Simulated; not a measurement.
# Ba3Si2Ge2, a composed functional: a self-consistent calculation at fixed positions

Program: an electronic-structure code (development build), plane waves with its own PAW datasets. The cell is a known structure type with other elements put in, then strained and with its atoms displaced. It was generated, and needn't be a real material.

## Input

Lengths are in Å, energies in eV and positions fractional. Keys for the starting density, mixing and convergence are left out.

```yaml
crystal:
  lattice:
    - [-0.165999, -0.012402, 5.078072]
    - [4.275073, 0.050636, -0.137347]
    - [2.338393, 10.151225, -2.631593]
  atoms:
    - { symbol: Ba, position: [0.981153, 0.44349, 0.012771] }
    - { symbol: Si, position: [0.361626, 0.600544, 0.756317] }
    - { symbol: Si, position: [0.698261, 0.340234, 0.278613] }
    - { symbol: Ge, position: [0.480932, 0.976072, 0.905637] }
    - { symbol: Ge, position: [0.564977, 0.89012, 0.113723] }
    - { symbol: Ba, position: [0.217029, 0.828611, 0.389845] }
    - { symbol: Ba, position: [0.787141, 0.143022, 0.670534] }
kpoints:
  mp_grid: { grid: [4, 4, 2], shift: [0.0, 0.0, 0.5] }
magnetization:
  spin_polarized: false
scf:
  occupations: { method: fermi_dirac }
  lower_state_search: "off"
hamiltonian:
  pseudopotentials: { kind: paw }
  xc: { exchange: r2scan, correlation: pbesol }
basis:
  ecutwfc: 500
```

## Result

- Free energy: -27825.2810 eV per cell, -3975.0401 eV per atom (its zero depends on the PAW datasets)
- Energy extrapolated to zero smearing: -27825.2129 eV per cell
- Valence electrons: 66
- k-points at the start of the run: 16
- Spin: not polarised

Electrons near each atom are the smooth valence density's integral over a sphere (radii in Å: Ba 1.40, Si 1.40, Ge 1.40). The spheres may overlap, only waves up to 11 Å⁻¹ are summed, and the values aren't ionic charges.

| Atom | Electrons |
|---|---|
| Ba 1 | 7.41 |
| Si 2 | 3.15 |
| Si 3 | 3.04 |
| Ge 4 | 13.32 |
| Ge 5 | 13.21 |
| Ba 6 | 7.36 |
| Ba 7 | 7.41 |

Long-wave Fourier components of the smooth valence density, as its integral over the cell times exp(-iG·r), in electrons:

| h k l | d, Å | Re | Im |
|---|---|---|---|
| 0 0 1 | 10.117 | 18.7 | 0.17 |
| 0 0 2 | 5.059 | 4.94 | 0.29 |
| 1 0 -1 | 4.922 | -12.5 | 4.84 |
| 1 0 0 | 4.914 | -16.3 | 4.54 |
| 0 1 1 | 4.195 | 14.7 | 5.39 |
| 0 1 0 | 4.156 | 17.9 | 7.01 |
| 1 0 -2 | 4.060 | -13.4 | -1.93 |
| 1 0 1 | 4.046 | -13.7 | 3.74 |
| 0 1 2 | 3.645 | 0.69 | 4.66 |
| 0 1 -1 | 3.569 | 1.40 | 2.43 |
| 1 -1 -1 | 3.374 | -11.1 | 10.5 |
| 0 0 3 | 3.373 | 3.23 | -3.79 |
| 1 -1 -2 | 3.221 | -20.8 | 5.19 |
| 1 -1 0 | 3.181 | -24.4 | 11.1 |

This state isn't known to be the ground state.
